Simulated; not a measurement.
# CoO2Ru, a composed functional: a self-consistent calculation at fixed positions

Program: an electronic-structure code (development build), plane waves with its own PAW datasets. The cell is a known structure type with other elements put in, then strained and with its atoms displaced. It was generated, and needn't be a real material.

## Input

Lengths are in Å, energies in eV and positions fractional. Keys for the starting density, mixing and convergence are left out.

```yaml
crystal:
  lattice:
    - [1.502364, 2.597768, 0.000257]
    - [-1.507325, 2.600632, -0.002232]
    - [-1.500977, 0.865679, 5.693778]
  atoms:
    - { symbol: Co, position: [0.451742, 0.988774, 0.518272] }
    - { symbol: O, position: [0.157109, 0.762323, 0.304483] }
    - { symbol: O, position: [0.836103, 0.244968, 0.681041] }
    - { symbol: Ru, position: [0.051768, 0.96117, 0.989679] }
kpoints:
  mp_grid: { grid: [7, 7, 3], shift: [0.0, 0.5, 0.0] }
magnetization:
  spin_polarized: false
scf:
  occupations: { method: fermi_dirac, width: 0.0175 }
  lower_state_search: "off"
hamiltonian:
  pseudopotentials: { kind: paw }
  xc: { exchange: { pbe: 0.35, rpbe: 0.65 }, correlation: pbe }
basis:
  ecutwfc: 420
```

## Result

- Free energy: -12146.2935 eV per cell, -3036.5734 eV per atom (its zero depends on the PAW datasets)
- Energy extrapolated to zero smearing: -12146.2908 eV per cell
- Valence electrons: 45
- k-points at the start of the run: 74
- Spin: not polarised

Electrons near each atom are the smooth valence density's integral over a sphere (radii in Å: Co 1.39, O 0.95, Ru 1.40). The spheres may overlap, only waves up to 11 Å⁻¹ are summed, and the values aren't ionic charges.

| Atom | Electrons |
|---|---|
| Co 1 | 17.09 |
| O 2 | 5.74 |
| O 3 | 5.82 |
| Ru 4 | 15.80 |

Long-wave Fourier components of the smooth valence density, as its integral over the cell times exp(-iG·r), in electrons:

| h k l | d, Å | Re | Im |
|---|---|---|---|
| 0 0 1 | 5.695 | -5.77 | 2.43 |
| 0 0 2 | 2.848 | 15.0 | -2.12 |
| 0 1 1 | 2.576 | 3.35 | 3.15 |
| 1 0 0 | 2.573 | 0.90 | -5.95 |
| 1 1 0 | 2.570 | 4.22 | -4.89 |
| 0 1 0 | 2.495 | 19.3 | 2.68 |
| 1 0 -1 | 2.489 | 22.0 | 1.51 |
| 1 1 1 | 2.486 | 19.6 | 2.81 |
| 1 0 1 | 2.224 | 10.1 | -0.23 |
| 0 1 2 | 2.223 | 11.6 | 0.47 |
| 1 1 -1 | 2.221 | 10.6 | 4.19 |
| 0 1 -1 | 2.074 | -9.58 | -0.34 |
| 1 0 -2 | 2.069 | -9.10 | -7.31 |
| 1 1 2 | 2.068 | -9.68 | -1.65 |

This state isn't known to be the ground state.
